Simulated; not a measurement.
# InLu3N, a composed functional: a self-consistent calculation at fixed positions

Program: an electronic-structure code (development build), plane waves with its own PAW datasets. The cell is strained, with displaced atoms. It was generated, and needn't be a real material.

## Input

Lengths are in Å, energies in eV and positions fractional. Keys for the starting density, mixing and convergence are left out.

```yaml
crystal:
  lattice:
    - [4.591073, -0.018291, 0.0465]
    - [-0.018291, 4.764107, 0.036181]
    - [0.0465, 0.036181, 4.617462]
  atoms:
    - { symbol: In, position: [0.976411, 0.011779, 0.002436] }
    - { symbol: Lu, position: [0.487759, 0.521143, 0.016899] }
    - { symbol: Lu, position: [0.99836, 0.503977, 0.481937] }
    - { symbol: Lu, position: [0.531663, 0.001677, 0.483408] }
    - { symbol: "N", position: [0.486963, 0.513374, 0.494934] }
kpoints:
  mp_grid: { grid: [2, 2, 2], shift: [0, 0, 0] }
magnetization:
  spin_polarized: false
scf:
  occupations: { method: fermi_dirac }
hamiltonian:
  pseudopotentials: { kind: paw }
  xc:
    exchange: hjs_pbesol
    correlation: pbesol
    exx: { coeff: 0.229, omega: 0.297 }
basis:
  ecutwfc: 420
```

## Result

The hybrid ran on the mesh above. Its free energy and density were then corrected to a 4×4×4 mesh, by adding the change that a PBEsol run showed between the two meshes.

- Free energy: -49851.6188 eV per cell, -9970.3238 eV per atom (its zero depends on the PAW datasets)
- Valence electrons: 93
- k-points at the start of the run: 8
- Spin: not polarised

Electrons near each atom are the smooth valence density's integral over a sphere (radii in Å: In 1.40, Lu 1.40, N 1.02). The spheres may overlap, only waves up to 11 Å⁻¹ are summed, and the values aren't ionic charges.

| Atom | Electrons |
|---|---|
| In 1 | 11.63 |
| Lu 2 | 23.05 |
| Lu 3 | 23.05 |
| Lu 4 | 22.99 |
| N 5 | 4.95 |

Long-wave Fourier components of the smooth valence density, as its integral over the cell times exp(-iG·r), in electrons:

| h k l | d, Å | Re | Im |
|---|---|---|---|
| 0 1 0 | 4.764 | -14.9 | 2.70 |
| 0 0 1 | 4.616 | -14.8 | -7.06 |
| 1 0 0 | 4.590 | -14.6 | 3.90 |
| 0 1 1 | 3.341 | -5.63 | 3.29 |
| 1 -1 0 | 3.319 | -6.44 | 9.00 |
| 1 1 0 | 3.292 | -5.78 | 3.61 |
| 0 1 -1 | 3.290 | -6.22 | -0.87 |
| 1 0 1 | 3.288 | -6.18 | -1.88 |
| 1 0 -1 | 3.223 | -6.71 | -5.24 |
| 1 1 1 | 2.713 | 51.7 | -2.40 |
| 1 -1 1 | 2.700 | 51.5 | 3.46 |
| 1 -1 -1 | 2.690 | 50.0 | 0.27 |
| 1 1 -1 | 2.649 | 50.2 | -5.42 |
| 0 2 0 | 2.382 | 52.2 | -6.26 |

This state isn't known to be the ground state.
